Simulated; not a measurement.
# Mn2Al4O8, a composed functional: a self-consistent calculation at fixed positions

Program: an electronic-structure code (development build), plane waves with its own PAW datasets. The cell is a known structure type with other elements put in, at an estimated volume. It was generated, and needn't be a real material.

## Input

Lengths are in Å, energies in eV and positions fractional. Keys for the starting density, mixing and convergence are left out.

```yaml
crystal:
  lattice:
    - [0.0, 3.96324993, 3.96324993]
    - [3.96324993, 0.0, 3.96324993]
    - [3.96324993, 3.96324993, 0.0]
  atoms:
    - { symbol: Mn, position: [0.0, 0.0, 0.0] }
    - { symbol: Mn, position: [0.25, 0.25, 0.25] }
    - { symbol: Al, position: [0.625, 0.625, 0.625] }
    - { symbol: Al, position: [0.125, 0.625, 0.625] }
    - { symbol: Al, position: [0.625, 0.625, 0.125] }
    - { symbol: Al, position: [0.625, 0.125, 0.625] }
    - { symbol: O, position: [0.3873, 0.3873, 0.3873] }
    - { symbol: O, position: [0.4119, 0.8627, 0.8627] }
    - { symbol: O, position: [0.3873, 0.3873, 0.8381] }
    - { symbol: O, position: [0.8627, 0.4119, 0.8627] }
    - { symbol: O, position: [0.8381, 0.3873, 0.3873] }
    - { symbol: O, position: [0.8627, 0.8627, 0.8627] }
    - { symbol: O, position: [0.3873, 0.8381, 0.3873] }
    - { symbol: O, position: [0.8627, 0.8627, 0.4119] }
kpoints:
  mp_grid: { grid: [4, 4, 4], shift: [0.0, 0.0, 0.0] }
magnetization:
  spin_polarized: false
scf:
  occupations: { method: fermi_dirac }
  lower_state_search: "off"
hamiltonian:
  pseudopotentials: { kind: paw }
  xc:
    exchange: { pbe: { weight: 1.0, kappa: 1.027, mu: 0.2485 } }
    correlation: lyp
basis:
  ecutwfc: 420
```

## Result

- Free energy: -14579.5868 eV per cell, -1041.3991 eV per atom (its zero depends on the PAW datasets)
- Energy extrapolated to zero smearing: -14579.3917 eV per cell
- Valence electrons: 90
- k-points at the start of the run: 8
- Spin: not polarised

Electrons near each atom are the smooth valence density's integral over a sphere (radii in Å: Mn 1.40, Al 1.40, O 0.95). The spheres may overlap, only waves up to 11 Å⁻¹ are summed, and the values aren't ionic charges.

| Atom | Electrons |
|---|---|
| Mn 1 | 15.46 |
| Mn 2 | 15.46 |
| Al 3 | 4.15 |
| Al 4 | 4.15 |
| Al 5 | 4.15 |
| Al 6 | 4.15 |
| O 7 | 5.95 |
| O 8 | 5.95 |
| O 9 | 5.95 |
| O 10 | 5.95 |
| O 11 | 5.95 |
| O 12 | 5.95 |
| O 13 | 5.95 |
| O 14 | 5.95 |

Long-wave Fourier components of the smooth valence density, as its integral over the cell times exp(-iG·r), in electrons:

| h k l | d, Å | Re | Im |
|---|---|---|---|
| 0 0 1 | 4.576 | 7.05 | -7.05 |
| 0 1 0 | 4.576 | 7.05 | -7.05 |
| 1 0 0 | 4.576 | 7.05 | -7.05 |
| 1 1 1 | 4.576 | 7.05 | 7.05 |
| 0 1 -1 | 2.802 | 20.9 | 0.00 |
| 1 0 -1 | 2.802 | 20.9 | 0.00 |
| 1 1 2 | 2.802 | 20.9 | 0.00 |
| 1 2 1 | 2.802 | 20.9 | 0.00 |
| 1 -1 0 | 2.802 | 20.9 | 0.00 |
| 2 1 1 | 2.802 | 20.9 | 0.00 |
| 0 1 2 | 2.390 | 8.25 | 8.25 |
| 0 2 1 | 2.390 | 8.25 | 8.25 |
| 1 0 2 | 2.390 | 8.25 | 8.25 |
| 1 1 -1 | 2.390 | 8.25 | -8.25 |

This state isn't known to be the ground state.
